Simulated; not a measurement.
# Pd2O2, r2SCAN: a self-consistent calculation at fixed positions

Program: an electronic-structure code (development build), plane waves with its own PAW datasets. The cell is a known structure type with other elements put in, at an estimated volume. It was generated, and needn't be a real material.

## Input

Lengths are in Å, energies in eV and positions fractional. Keys for the starting density, mixing and convergence are left out.

```yaml
crystal:
  lattice:
    - [4.51981278, 2.25990639, 2.25990639]
    - [2.25990639, 4.51981278, 2.25990639]
    - [2.25990639, 2.25990639, 4.51981278]
  atoms:
    - { symbol: Pd, position: [0.0, 0.0, 0.0], spin: 2.0 }
    - { symbol: Pd, position: [0.5, 0.5, 0.5], spin: 2.0 }
    - { symbol: O, position: [0.25, 0.25, 0.25] }
    - { symbol: O, position: [0.75, 0.75, 0.75] }
kpoints:
  mp_grid: { grid: [7, 7, 7], shift: [0.0, 0.0, 0.0] }
magnetization:
  spin_polarized: true
scf:
  occupations: { method: fermi_dirac }
hamiltonian:
  pseudopotentials: { kind: paw }
  xc: r2scan
basis:
  ecutwfc: 500
```

## Result

- Free energy: -15104.1317 eV per cell, -3776.0329 eV per atom (its zero depends on the PAW datasets)
- Energy extrapolated to zero smearing: -15104.1286 eV per cell
- Valence electrons: 48
- k-points at the start of the run: 172 (the crystal's symmetry wasn't imposed)
- Spin: collinear
- Total spin moment of the cell: about 0.0 μB

Electrons near each atom are the smooth valence density's integral over a sphere (radii in Å: Pd 1.40, O 0.95). The spheres may overlap, only waves up to 11 Å⁻¹ are summed, and the values aren't ionic charges. The spin moments are the program's own, from other spheres that don't overlap.

| Atom | Electrons | Spin moment, μB |
|---|---|---|
| Pd 1 | 17.09 | -0.98 |
| Pd 2 | 17.09 | 0.98 |
| O 3 | 5.60 | 0.00 |
| O 4 | 5.60 | 0.00 |

Long-wave Fourier components of the smooth valence density, as the integral over the cell of the density times exp(-iG·r), in electrons:

| h k l | d, Å | Re | Im |
|---|---|---|---|
| 0 1 1 | 2.610 | 12.6 | 0.00 |
| 1 0 1 | 2.610 | 12.6 | 0.00 |
| 1 1 0 | 2.610 | 12.6 | 0.00 |
| 2 2 2 | 2.610 | 12.6 | 0.00 |
| 1 1 2 | 2.260 | 24.5 | 0.00 |
| 1 2 1 | 2.260 | 24.5 | 0.00 |
| 2 1 1 | 2.260 | 24.5 | 0.00 |
| 0 1 -1 | 1.598 | 14.0 | 0.00 |
| 1 0 -1 | 1.598 | 14.0 | 0.00 |
| 3 2 3 | 1.598 | 14.0 | 0.00 |
| 1 -1 0 | 1.598 | 14.0 | 0.00 |
| 2 3 3 | 1.598 | 14.0 | 0.00 |
| 3 3 2 | 1.598 | 14.0 | 0.00 |
| 0 0 2 | 1.363 | 3.68 | 0.00 |

This state isn't known to be the ground state.
